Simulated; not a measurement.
# Ga4Mn2Co2, a composed functional: a self-consistent calculation at fixed positions

Program: an electronic-structure code (development build), plane waves with its own PAW datasets. The cell is strained, with displaced atoms. It was generated, and needn't be a real material.

## Input

Lengths are in Å, energies in eV and positions fractional. Keys for the starting density, mixing and convergence are left out.

```yaml
crystal:
  lattice:
    - [-3.011146, 0.018386, 3.027755]
    - [2.948155, -0.003404, 2.964764]
    - [-0.02179, 6.000777, 0.014981]
  atoms:
    - { symbol: Ga, position: [0.013659, 0.531234, 0.258102] }
    - { symbol: Ga, position: [0.553079, 0.970131, 0.763376] }
    - { symbol: Ga, position: [0.005132, 0.589939, 0.746335] }
    - { symbol: Ga, position: [0.46054, 0.926278, 0.221686] }
    - { symbol: Mn, position: [0.965773, 0.979246, 0.54155] }
    - { symbol: Mn, position: [0.524382, 0.457512, 0.998152] }
    - { symbol: Co, position: [0.954938, 0.001448, 0.939086] }
    - { symbol: Co, position: [0.488498, 0.465275, 0.472094] }
kpoints:
  mp_grid: { grid: [4, 4, 3], shift: [0.0, 0.0, 0.5] }
magnetization:
  spin_polarized: false
scf:
  occupations: { method: methfessel_paxton, width: 0.0124 }
  lower_state_search: "off"
hamiltonian:
  pseudopotentials: { kind: paw }
  xc: { exchange: b88, correlation: lda }
basis:
  ecutwfc: 420
```

## Result

- Free energy: -33493.7271 eV per cell, -4186.7159 eV per atom (its zero depends on the PAW datasets)
- Energy extrapolated to zero smearing: -33493.7272 eV per cell
- Valence electrons: 116
- k-points at the start of the run: 26
- Spin: not polarised

Electrons near each atom are the smooth valence density's integral over a sphere (radii in Å: Ga 1.40, Mn 1.40, Co 1.39). The spheres may overlap, only waves up to 11 Å⁻¹ are summed, and the values aren't ionic charges.

| Atom | Electrons |
|---|---|
| Ga 1 | 12.29 |
| Ga 2 | 12.93 |
| Ga 3 | 12.98 |
| Ga 4 | 12.32 |
| Mn 5 | 15.02 |
| Mn 6 | 14.73 |
| Co 7 | 17.35 |
| Co 8 | 16.69 |

Long-wave Fourier components of the smooth valence density, as its integral over the cell times exp(-iG·r), in electrons:

| h k l | d, Å | Re | Im |
|---|---|---|---|
| 0 0 1 | 6.001 | 1.74 | 6.96 |
| 1 0 0 | 4.270 | 0.18 | 7.25 |
| 0 1 0 | 4.181 | 1.23 | 9.57 |
| 1 0 1 | 3.493 | -8.20 | 14.1 |
| 1 0 -1 | 3.465 | 8.59 | -6.43 |
| 0 1 -1 | 3.433 | 8.46 | -13.5 |
| 0 1 1 | 3.428 | 5.08 | 11.5 |
| 0 0 2 | 3.000 | 4.90 | 7.02 |
| 1 1 0 | 2.996 | 12.4 | 15.0 |
| 1 -1 0 | 2.979 | 11.0 | -0.75 |
| 1 1 1 | 2.686 | -11.8 | 0.25 |
| 1 -1 1 | 2.676 | -3.80 | 7.80 |
| 1 1 -1 | 2.675 | 9.72 | -7.47 |
| 1 -1 -1 | 2.661 | -2.18 | -5.81 |

This state isn't known to be the ground state.
